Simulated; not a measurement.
# Mn2VGa, PBE: a self-consistent calculation at fixed positions

Program: an electronic-structure code (development build), plane waves with its own PAW datasets. The cell is strained, with displaced atoms. It was generated, and needn't be a real material.

## Input

Lengths are in Å, energies in eV and positions fractional. Keys for the starting density, mixing and convergence are left out.

```yaml
crystal:
  lattice:
    - [-0.177556, 3.020171, 2.943849]
    - [2.963268, -0.186797, 2.95309]
    - [2.85817, 2.924314, -0.0817]
  atoms:
    - { symbol: Mn, position: [0.252237, 0.247223, 0.252693] }
    - { symbol: Mn, position: [0.720765, 0.787857, 0.737998] }
    - { symbol: V, position: [0.508296, 0.504237, 0.483652] }
    - { symbol: Ga, position: [0.994467, 0.019768, 0.001032] }
kpoints:
  mp_grid: { grid: [5, 5, 5], shift: [0.0, 0.5, 0.0] }
magnetization:
  spin_polarized: false
scf:
  occupations: { method: fermi_dirac }
  lower_state_search: "off"
hamiltonian:
  pseudopotentials: { kind: paw }
  xc: pbe
basis:
  ecutwfc: 420
```

## Result

- Free energy: -14493.1235 eV per cell, -3623.2809 eV per atom (its zero depends on the PAW datasets)
- Energy extrapolated to zero smearing: -14493.0284 eV per cell
- Valence electrons: 56
- k-points at the start of the run: 63
- Spin: not polarised

Electrons near each atom are the smooth valence density's integral over a sphere (radii in Å: Mn 1.40, V 1.40, Ga 1.40). The spheres may overlap, only waves up to 11 Å⁻¹ are summed, and the values aren't ionic charges.

| Atom | Electrons |
|---|---|
| Mn 1 | 14.67 |
| Mn 2 | 14.67 |
| V 3 | 12.29 |
| Ga 4 | 12.38 |

Long-wave Fourier components of the smooth valence density, as the integral over the cell of the density times exp(-iG·r), in electrons:

| h k l | d, Å | Re | Im |
|---|---|---|---|
| 0 1 0 | 3.595 | 3.45 | -1.32 |
| 1 0 0 | 3.582 | -1.69 | 0.65 |
| 0 0 1 | 3.436 | -0.37 | -1.04 |
| 1 1 1 | 3.313 | 1.01 | -1.14 |
| 1 0 1 | 3.054 | -3.12 | -1.70 |
| 0 1 1 | 2.989 | -3.39 | 1.14 |
| 1 1 0 | 2.988 | -3.47 | -0.95 |
| 1 -1 0 | 2.244 | 29.8 | 4.18 |
| 0 1 -1 | 2.171 | 29.2 | -3.87 |
| 1 0 -1 | 2.141 | 29.2 | 0.24 |
| 2 1 1 | 2.103 | 28.6 | 0.77 |
| 1 2 1 | 2.086 | 28.2 | -3.21 |
| 1 1 2 | 2.043 | 27.8 | 0.51 |
| 1 -1 1 | 1.897 | -2.41 | -0.26 |

This state isn't known to be the ground state. Spin polarisation was switched off, and a magnetic state may lie much lower.
